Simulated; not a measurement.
# IrRuLuAl2, PBE: a self-consistent calculation at fixed positions

Program: an electronic-structure code (development build), plane waves with its own PAW datasets. The cell is a crystal's, with a point defect. It was generated, and needn't be a real material.

## Input

Lengths are in Å, energies in eV and positions fractional. Keys for the starting density, mixing and convergence are left out.

```yaml
crystal:
  lattice:
    - [0.012986, 3.901452, 0.138183]
    - [3.718715, 0.012986, 0.058339]
    - [1.78842, 1.773817, -5.179334]
  atoms:
    - { symbol: Ir, position: [0.763263, 0.233823, 0.486073] }
    - { symbol: Ru, position: [0.257054, 0.749652, 0.509895] }
    - { symbol: Lu, position: [0.008407, 0.014663, 0.992075] }
    - { symbol: Al, position: [0.372519, 0.37328, 0.257051] }
    - { symbol: Al, position: [0.648223, 0.615686, 0.74453] }
kpoints:
  mp_grid: { grid: [5, 5, 4], shift: [0.5, 0.0, 0.0] }
magnetization:
  spin_polarized: false
scf:
  occupations: { method: fermi_dirac }
  lower_state_search: "off"
hamiltonian:
  pseudopotentials: { kind: paw }
  xc: pbe
basis:
  ecutwfc: 420
```

## Result

- Free energy: -33622.2389 eV per cell, -6724.4478 eV per atom (its zero depends on the PAW datasets)
- Energy extrapolated to zero smearing: -33622.1793 eV per cell
- Valence electrons: 64
- k-points at the start of the run: 51
- Spin: not polarised

Electrons near each atom are the smooth valence density's integral over a sphere (radii in Å: Ir 1.40, Ru 1.40, Lu 1.40, Al 1.40). The spheres may overlap, only waves up to 11 Å⁻¹ are summed, and the values aren't ionic charges.

| Atom | Electrons |
|---|---|
| Ir 1 | 16.57 |
| Ru 2 | 15.77 |
| Lu 3 | 22.94 |
| Al 4 | 3.37 |
| Al 5 | 3.32 |

Long-wave Fourier components of the smooth valence density, as its integral over the cell times exp(-iG·r), in electrons:

| h k l | d, Å | Re | Im |
|---|---|---|---|
| 0 0 1 | 5.266 | -6.18 | 0.68 |
| 1 0 0 | 3.739 | 18.3 | -0.49 |
| 1 0 1 | 3.572 | 18.6 | -0.44 |
| 0 1 0 | 3.539 | 18.4 | -2.14 |
| 0 1 1 | 3.473 | 14.6 | -0.62 |
| 1 0 -1 | 2.703 | 14.9 | -1.74 |
| 1 1 1 | 2.696 | -0.88 | -1.59 |
| 1 -1 0 | 2.682 | -0.74 | 2.59 |
| 0 0 2 | 2.633 | 32.0 | 2.03 |
| 0 1 -1 | 2.591 | 16.3 | -2.04 |
| 1 0 2 | 2.521 | 13.5 | 0.89 |
| 0 1 2 | 2.515 | 18.8 | 0.25 |
| 1 1 0 | 2.471 | 30.7 | -2.35 |
| 1 -1 -1 | 2.416 | 29.8 | -2.11 |

This state isn't known to be the ground state.
